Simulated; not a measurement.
# Sn4Cu4La2, PBEsol: a self-consistent calculation at fixed positions

Program: an electronic-structure code (development build), plane waves with its own PAW datasets. The cell matches entry 1524265 of the Crystallography Open Database, at 0.981 times its volume per atom.

## Input

Lengths are in Å, energies in eV and positions fractional. Keys for the starting density, mixing and convergence are left out.

```yaml
crystal:
  lattice:
    - [4.43567893, 0.0, 0.0]
    - [0.0, 4.43567893, 0.0]
    - [0.0, 0.0, 10.44232747]
  atoms:
    - { symbol: Sn, position: [0.0, 0.5, 0.8785], spin: 0.0 }
    - { symbol: Sn, position: [0.5, 0.0, 0.1215], spin: 0.0 }
    - { symbol: Cu, position: [0.0, 0.5, 0.6303], spin: 1.0 }
    - { symbol: Cu, position: [0.5, 0.0, 0.3697], spin: 1.0 }
    - { symbol: La, position: [0.0, 0.5, 0.239], spin: 0.0 }
    - { symbol: La, position: [0.5, 0.0, 0.761], spin: 0.0 }
    - { symbol: Sn, position: [0.0, 0.0, 0.5], spin: 0.0 }
    - { symbol: Sn, position: [0.5, 0.5, 0.5], spin: 0.0 }
    - { symbol: Cu, position: [0.0, 0.0, 0.0], spin: 1.0 }
    - { symbol: Cu, position: [0.5, 0.5, 0.0], spin: 1.0 }
kpoints:
  mp_grid: { grid: [4, 4, 2], shift: [0.0, 0.0, 0.0] }
magnetization:
  spin_polarized: true
scf:
  occupations: { method: fermi_dirac }
hamiltonian:
  pseudopotentials: { kind: paw }
  xc: pbesol
basis:
  ecutwfc: 420
```

## Result

- Free energy: -62481.7613 eV per cell, -6248.1761 eV per atom (its zero depends on the PAW datasets)
- Energy extrapolated to zero smearing: -62481.7098 eV per cell
- Valence electrons: 154
- k-points at the start of the run: 12
- Spin: collinear, with every site's spin moment under 0.01 μB

Electrons near each atom are the smooth valence density's integral over a sphere (radii in Å: Sn 1.40, Cu 1.40, La 1.40). The spheres may overlap, only waves up to 11 Å⁻¹ are summed, and the values aren't ionic charges.

| Atom | Electrons |
|---|---|
| Sn 1 | 12.55 |
| Sn 2 | 12.55 |
| Cu 3 | 18.75 |
| Cu 4 | 18.75 |
| La 5 | 8.19 |
| La 6 | 8.19 |
| Sn 7 | 12.45 |
| Sn 8 | 12.45 |
| Cu 9 | 18.74 |
| Cu 10 | 18.74 |

Long-wave Fourier components of the smooth valence density, as its integral over the cell times exp(-iG·r), in electrons:

| h k l | d, Å | Re | Im |
|---|---|---|---|
| 0 0 1 | 10.442 | 5.79 | 0.00 |
| 0 0 2 | 5.221 | 41.0 | 0.00 |
| 0 1 1 | 4.083 | 0.00 | -25.8 |
| 0 1 -1 | 4.083 | 0.00 | 25.8 |
| 1 0 1 | 4.083 | 0.00 | 25.8 |
| 1 0 -1 | 4.083 | 0.00 | -25.8 |
| 0 0 3 | 3.481 | 22.4 | 0.00 |
| 0 1 2 | 3.381 | 0.00 | 13.9 |
| 0 1 -2 | 3.381 | 0.00 | -13.9 |
| 1 0 2 | 3.381 | 0.00 | -13.9 |
| 1 0 -2 | 3.381 | 0.00 | 13.9 |
| 1 1 0 | 3.136 | -8.36 | 0.00 |
| 1 -1 0 | 3.136 | -8.36 | 0.00 |
| 1 1 1 | 3.004 | 20.4 | 0.00 |

This state isn't known to be the ground state.
